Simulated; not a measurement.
# Al4Ce2, PBE: a self-consistent calculation at fixed positions

Program: an electronic-structure code (development build), plane waves with its own PAW datasets. The cell is strained, with displaced atoms. It was generated, and needn't be a real material.

## Input

Lengths are in Å, energies in eV and positions fractional. Keys for the starting density, mixing and convergence are left out.

```yaml
crystal:
  lattice:
    - [0.138687, 4.15039, 4.137488]
    - [3.985603, 0.092656, 4.183519]
    - [3.848048, 4.058866, 0.230211]
  atoms:
    - { symbol: Al, position: [0.643753, 0.577056, 0.639785] }
    - { symbol: Al, position: [0.149668, 0.630871, 0.592707] }
    - { symbol: Al, position: [0.579905, 0.689748, 0.127358] }
    - { symbol: Al, position: [0.606293, 0.125861, 0.544413] }
    - { symbol: Ce, position: [0.073443, 0.964829, 0.988888] }
    - { symbol: Ce, position: [0.247288, 0.198072, 0.30217] }
kpoints:
  mp_grid: { grid: [4, 4, 4], shift: [0.5, 0.0, 0.0] }
magnetization:
  spin_polarized: false
scf:
  occupations: { method: fermi_dirac }
  lower_state_search: "off"
hamiltonian:
  pseudopotentials: { kind: paw }
  xc: pbe
basis:
  ecutwfc: 420
```

## Result

- Free energy: -15302.4220 eV per cell, -2550.4037 eV per atom (its zero depends on the PAW datasets)
- Energy extrapolated to zero smearing: -15302.2408 eV per cell
- Valence electrons: 36
- k-points at the start of the run: 32
- Spin: not polarised

Electrons near each atom are the smooth valence density's integral over a sphere (radii in Å: Al 1.40, Ce 1.40). The spheres may overlap, only waves up to 11 Å⁻¹ are summed, and the values aren't ionic charges.

| Atom | Electrons |
|---|---|
| Al 1 | 2.09 |
| Al 2 | 2.20 |
| Al 3 | 2.24 |
| Al 4 | 2.20 |
| Ce 5 | 9.52 |
| Ce 6 | 9.52 |

Long-wave Fourier components of the smooth valence density, as its integral over the cell times exp(-iG·r), in electrons:

| h k l | d, Å | Re | Im |
|---|---|---|---|
| 1 1 1 | 4.771 | 6.11 | 4.06 |
| 0 1 0 | 4.634 | 8.25 | -3.41 |
| 1 0 0 | 4.550 | 4.37 | -9.54 |
| 0 0 1 | 4.418 | 2.43 | -5.30 |
| 1 0 1 | 4.055 | -0.13 | -0.30 |
| 1 1 0 | 4.035 | 0.39 | -4.02 |
| 0 1 1 | 3.841 | 0.09 | 1.69 |
| 2 1 1 | 2.928 | 7.59 | -1.95 |
| 1 2 1 | 2.884 | 8.21 | 0.89 |
| 0 1 -1 | 2.797 | 7.02 | 3.45 |
| 1 -1 0 | 2.791 | 6.60 | -3.63 |
| 1 1 2 | 2.786 | 7.36 | -1.16 |
| 1 0 -1 | 2.689 | 6.52 | -0.69 |
| 2 2 1 | 2.504 | 4.19 | -4.27 |

This state isn't known to be the ground state.
